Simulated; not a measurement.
# LaCaPt2O6, BLYP: a self-consistent calculation at fixed positions

Program: an electronic-structure code (development build), plane waves with its own PAW datasets. The cell is a crystal's, with a point defect. It was generated, and needn't be a real material.

## Input

Lengths are in Å, energies in eV and positions fractional. Keys for the starting density, mixing and convergence are left out.

```yaml
crystal:
  lattice:
    - [3.189161, 0.029479, 0.010456]
    - [1.547809, -5.003629, 0.001964]
    - [-0.024586, -0.004837, -7.442577]
  atoms:
    - { symbol: La, position: [0.294372, 0.502152, 0.746694] }
    - { symbol: Ca, position: [0.726042, 0.468218, 0.249678] }
    - { symbol: Pt, position: [0.025669, 0.921575, 0.998598] }
    - { symbol: Pt, position: [0.978253, 0.988072, 0.490511] }
    - { symbol: O, position: [0.969358, 0.175682, 0.762876] }
    - { symbol: O, position: [0.086888, 0.846183, 0.250967] }
    - { symbol: O, position: [0.522849, 0.730896, 0.925701] }
    - { symbol: O, position: [0.409333, 0.323294, 0.454918] }
    - { symbol: O, position: [0.377863, 0.246831, 0.04272] }
    - { symbol: O, position: [0.634606, 0.762775, 0.558574] }
kpoints:
  mp_grid: { grid: [6, 4, 3], shift: [0.0, 0.5, 0.5] }
magnetization:
  spin_polarized: false
scf:
  occupations: { method: fermi_dirac }
  lower_state_search: "off"
hamiltonian:
  pseudopotentials: { kind: paw }
  xc: blyp
total_charge: 1
basis:
  ecutwfc: 420
```

## Result

- Free energy: -36616.3960 eV per cell, -3661.6396 eV per atom (its zero depends on the PAW datasets)
- Energy extrapolated to zero smearing: -36616.3532 eV per cell
- Valence electrons: 92
- k-points at the start of the run: 36
- Spin: not polarised

Electrons near each atom are the smooth valence density's integral over a sphere (radii in Å: La 1.40, Ca 1.40, Pt 1.40, O 0.95). The spheres may overlap, only waves up to 11 Å⁻¹ are summed, and the values aren't ionic charges.

| Atom | Electrons |
|---|---|
| La 1 | 8.61 |
| Ca 2 | 8.63 |
| Pt 3 | 17.62 |
| Pt 4 | 17.13 |
| O 5 | 5.64 |
| O 6 | 5.76 |
| O 7 | 6.00 |
| O 8 | 5.62 |
| O 9 | 5.54 |
| O 10 | 5.70 |

Long-wave Fourier components of the smooth valence density, as its integral over the cell times exp(-iG·r), in electrons:

| h k l | d, Å | Re | Im |
|---|---|---|---|
| 0 0 1 | 7.442 | 0.08 | 0.91 |
| 0 1 0 | 5.018 | 15.4 | 6.53 |
| 0 1 1 | 4.163 | 0.71 | 4.02 |
| 0 1 -1 | 4.158 | -0.43 | 4.24 |
| 0 0 2 | 3.721 | 17.9 | 3.13 |
| 1 0 0 | 3.055 | 13.1 | -1.75 |
| 1 1 0 | 3.023 | 23.2 | 3.21 |
| 0 1 2 | 2.991 | 22.9 | 5.96 |
| 0 1 -2 | 2.987 | 23.5 | 5.63 |
| 1 0 -1 | 2.833 | -3.35 | -4.68 |
| 1 0 1 | 2.820 | 2.71 | -7.17 |
| 1 1 -1 | 2.806 | -1.04 | 1.15 |
| 1 1 1 | 2.795 | 2.00 | -4.63 |
| 0 2 0 | 2.509 | 3.18 | 13.6 |

This state isn't known to be the ground state.
